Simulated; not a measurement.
# O4C4H2Li2, r2SCAN: a self-consistent calculation at fixed positions

Program: an electronic-structure code (development build), plane waves with its own PAW datasets. The cell is a slab in vacuum. It was generated, and needn't be a real material.

## Input

Lengths are in Å, energies in eV and positions fractional. Keys for the starting density, mixing and convergence are left out.

```yaml
crystal:
  lattice:
    - [3.23887, 0.0, 0.0]
    - [1.475276, 10.035752, 0.0]
    - [0.0, 0.0, 11.685406]
  atoms:
    - { symbol: O, position: [0.865409, 0.669054, 0.045458] }
    - { symbol: O, position: [0.053385, 0.171485, 0.099465] }
    - { symbol: O, position: [0.479336, 0.450487, 0.193028] }
    - { symbol: O, position: [0.277159, 0.06976, 0.270263] }
    - { symbol: C, position: [0.660283, 0.452051, 0.289042] }
    - { symbol: C, position: [0.116557, 0.075961, 0.175686] }
    - { symbol: C, position: [0.913447, 0.906912, 0.019229] }
    - { symbol: C, position: [0.028288, 0.942279, 0.131661] }
    - { symbol: H, position: [0.709226, 0.6701, 0.270777] }
    - { symbol: H, position: [0.021876, 0.853637, 0.187795] }
    - { symbol: Li, position: [0.425348, 0.557956, 0.062005] }
    - { symbol: Li, position: [0.505749, 0.278875, 0.094811] }
kpoints:
  mp_grid: { grid: [6, 2, 1], shift: [0.0, 0.0, 0.0] }
magnetization:
  spin_polarized: false
scf:
  occupations: { method: fermi_dirac }
  lower_state_search: "off"
hamiltonian:
  pseudopotentials: { kind: paw }
  xc: r2scan
basis:
  ecutwfc: 500
```

## Result

- Free energy: -3710.2981 eV per cell, -309.1915 eV per atom (its zero depends on the PAW datasets)
- Energy extrapolated to zero smearing: -3710.2023 eV per cell
- Valence electrons: 48
- k-points at the start of the run: 8
- Spin: not polarised

Electrons near each atom are the smooth valence density's integral over a sphere (radii in Å: O 0.95, C 1.06, H 0.66, Li 1.40). The spheres may overlap, only waves up to 11 Å⁻¹ are summed, and the values aren't ionic charges.

| Atom | Electrons |
|---|---|
| O 1 | 5.35 |
| O 2 | 5.96 |
| O 3 | 5.89 |
| O 4 | 5.96 |
| C 5 | 3.98 |
| C 6 | 5.57 |
| C 7 | 3.45 |
| C 8 | 4.42 |
| H 9 | 0.43 |
| H 10 | 0.81 |
| Li 11 | 3.33 |
| Li 12 | 3.11 |

Long-wave Fourier components of the smooth valence density, as its integral over the cell times exp(-iG·r), in electrons:

| h k l | d, Å | Re | Im |
|---|---|---|---|
| 0 0 1 | 11.685 | 24.1 | -31.3 |
| 0 1 0 | 10.036 | 3.43 | -3.62 |
| 0 1 1 | 7.613 | -4.40 | -0.22 |
| 0 1 -1 | 7.613 | 8.77 | 4.14 |
| 0 0 2 | 5.843 | -3.69 | -20.1 |
| 0 1 2 | 5.049 | -3.55 | 5.91 |
| 0 1 -2 | 5.049 | 2.23 | 10.0 |
| 0 2 0 | 5.018 | 8.73 | -6.90 |
| 0 2 1 | 4.611 | -5.45 | -13.7 |
| 0 2 -1 | 4.611 | 2.51 | 5.14 |
| 0 0 3 | 3.895 | -1.24 | -5.15 |
| 0 2 2 | 3.807 | -13.5 | -1.32 |
| 0 2 -2 | 3.807 | -7.15 | -2.52 |
| 0 1 3 | 3.631 | 0.00 | 6.22 |

This state isn't known to be the ground state.
